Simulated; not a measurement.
# BiNaF6S4InSb, r2SCAN: a self-consistent calculation at fixed positions

Program: an electronic-structure code (development build), plane waves with its own PAW datasets. The cell is a stack of two films. It was generated, and needn't be a real material.

## Input

Lengths are in Å, energies in eV and positions fractional. Keys for the starting density, mixing and convergence are left out.

```yaml
crystal:
  lattice:
    - [5.833873, -0.029865, -0.088228]
    - [-2.945541, 5.465017, 0.017052]
    - [-0.153802, -0.049253, 9.690339]
  atoms:
    - { symbol: Bi, position: [0.215675, 0.817701, 0.300376] }
    - { symbol: Na, position: [0.509914, 0.504369, 0.088611] }
    - { symbol: F, position: [0.795795, 0.2353, 0.047073] }
    - { symbol: F, position: [0.597673, 0.052, 0.315916] }
    - { symbol: F, position: [0.145645, 0.129339, 0.217778] }
    - { symbol: F, position: [0.239313, 0.678909, 0.128339] }
    - { symbol: F, position: [0.755286, 0.598369, 0.295814] }
    - { symbol: F, position: [0.249246, 0.560371, 0.372624] }
    - { symbol: S, position: [0.584374, 0.475687, 0.686553] }
    - { symbol: S, position: [0.788105, 0.03048, 0.773582] }
    - { symbol: S, position: [0.212323, 0.682854, 0.886941] }
    - { symbol: S, position: [0.309932, 0.808887, 0.543761] }
    - { symbol: In, position: [0.12614, 0.0941, 0.60331] }
    - { symbol: Sb, position: [0.478067, 0.720251, 0.717144] }
kpoints:
  mp_grid: { grid: [4, 4, 2], shift: [0.0, 0.5, 0.5] }
magnetization:
  spin_polarized: false
scf:
  occupations: { method: fermi_dirac, width: 0.1128 }
  lower_state_search: "off"
hamiltonian:
  pseudopotentials: { kind: paw }
  xc: r2scan
basis:
  ecutwfc: 500
```

## Result

- Free energy: -34481.4493 eV per cell, -2462.9607 eV per atom (its zero depends on the PAW datasets)
- Energy extrapolated to zero smearing: -34481.3374 eV per cell
- Valence electrons: 118
- k-points at the start of the run: 16
- Spin: not polarised

Electrons near each atom are the smooth valence density's integral over a sphere (radii in Å: Bi 1.40, Na 1.40, F 0.96, S 1.32, In 1.40, Sb 1.40). The spheres may overlap, only waves up to 11 Å⁻¹ are summed, and the values aren't ionic charges.

| Atom | Electrons |
|---|---|
| Bi 1 | 13.39 |
| Na 2 | 8.15 |
| F 3 | 6.52 |
| F 4 | 6.71 |
| F 5 | 6.60 |
| F 6 | 6.78 |
| F 7 | 6.63 |
| F 8 | 6.86 |
| S 9 | 5.84 |
| S 10 | 5.73 |
| S 11 | 5.27 |
| S 12 | 5.76 |
| In 13 | 11.28 |
| Sb 14 | 14.63 |

Long-wave Fourier components of the smooth valence density, as its integral over the cell times exp(-iG·r), in electrons:

| h k l | d, Å | Re | Im |
|---|---|---|---|
| 0 0 1 | 9.687 | -8.55 | -12.6 |
| 0 1 0 | 5.450 | 0.24 | 22.5 |
| 1 -1 0 | 5.165 | -6.78 | 11.9 |
| 1 0 0 | 5.119 | -12.2 | -22.7 |
| 0 0 2 | 4.843 | -27.4 | -12.4 |
| 0 1 -1 | 4.771 | -12.2 | -10.1 |
| 0 1 1 | 4.729 | -11.3 | -3.38 |
| 1 -1 -1 | 4.601 | 11.5 | -9.63 |
| 1 0 -1 | 4.587 | 7.29 | 18.9 |
| 1 -1 1 | 4.515 | -20.1 | 17.2 |
| 1 0 1 | 4.467 | -10.2 | 4.18 |
| 0 1 -2 | 3.639 | 4.20 | -16.2 |
| 0 1 2 | 3.602 | -14.6 | -15.4 |
| 1 0 -2 | 3.576 | 10.7 | -1.51 |

This state isn't known to be the ground state.
